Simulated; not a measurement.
# Tl4O4Pb2, a composed functional: a self-consistent calculation at fixed positions

Program: an electronic-structure code (development build), plane waves with its own PAW datasets. The cell is a known structure type with other elements put in, at an estimated volume. It was generated, and needn't be a real material.

## Input

Lengths are in Å, energies in eV and positions fractional. Keys for the starting density, mixing and convergence are left out.

```yaml
crystal:
  lattice:
    - [3.071206, 4.728848, 3.549973]
    - [6.60031, 0.0, 0.0]
    - [-3.071206, 4.728848, -3.549973]
  atoms:
    - { symbol: Tl, position: [0.0, 0.5, 0.5] }
    - { symbol: Tl, position: [0.0, 0.0, 0.5] }
    - { symbol: O, position: [0.641, 0.865, 0.749] }
    - { symbol: O, position: [0.249, 0.635, 0.141] }
    - { symbol: O, position: [0.359, 0.135, 0.251] }
    - { symbol: O, position: [0.751, 0.365, 0.859] }
    - { symbol: Pb, position: [0.375, 0.75, 0.875] }
    - { symbol: Pb, position: [0.625, 0.25, 0.125] }
    - { symbol: Tl, position: [0.5, 0.0, 0.5] }
    - { symbol: Tl, position: [0.0, 0.5, 0.0] }
kpoints:
  mp_grid: { grid: [3, 4, 3], shift: [0.5, 0.0, 0.5] }
magnetization:
  spin_polarized: false
scf:
  occupations: { method: fermi_dirac }
  lower_state_search: "off"
hamiltonian:
  pseudopotentials: { kind: paw }
  xc: { exchange: { b88: 0.58, rpw86: 0.42 }, correlation: pbesol }
basis:
  ecutwfc: 420
```

## Result

- Free energy: -72327.2663 eV per cell, -7232.7266 eV per atom (its zero depends on the PAW datasets)
- Energy extrapolated to zero smearing: -72327.1846 eV per cell
- Valence electrons: 104
- k-points at the start of the run: 14
- Spin: not polarised

Electrons near each atom are the smooth valence density's integral over a sphere (radii in Å: Tl 1.40, O 0.95, Pb 1.40). The spheres may overlap, only waves up to 11 Å⁻¹ are summed, and the values aren't ionic charges.

| Atom | Electrons |
|---|---|
| Tl 1 | 11.29 |
| Tl 2 | 11.29 |
| O 3 | 5.55 |
| O 4 | 5.55 |
| O 5 | 5.55 |
| O 6 | 5.55 |
| Pb 7 | 11.81 |
| Pb 8 | 11.81 |
| Tl 9 | 11.29 |
| Tl 10 | 11.29 |

Long-wave Fourier components of the smooth valence density, as its integral over the cell times exp(-iG·r), in electrons:

| h k l | d, Å | Re | Im |
|---|---|---|---|
| 0 0 1 | 5.678 | 1.90 | 0.00 |
| 1 0 0 | 5.678 | -1.90 | 0.00 |
| 1 1 0 | 5.405 | -7.94 | 0.00 |
| 0 1 -1 | 5.405 | -7.94 | 0.00 |
| 1 0 1 | 4.729 | -16.8 | 0.00 |
| 1 0 -1 | 3.550 | -2.10 | 0.00 |
| 1 1 1 | 3.433 | 26.2 | 0.00 |
| 1 -1 1 | 3.433 | -26.2 | 0.00 |
| 0 1 -2 | 3.327 | 4.27 | 0.00 |
| 2 1 0 | 3.327 | -4.27 | 0.00 |
| 1 2 -1 | 3.293 | 2.53 | 0.00 |
| 0 1 1 | 3.042 | -30.2 | 0.00 |
| 1 -1 0 | 3.042 | -30.2 | 0.00 |
| 1 2 0 | 2.915 | 8.69 | 0.00 |

This state isn't known to be the ground state.
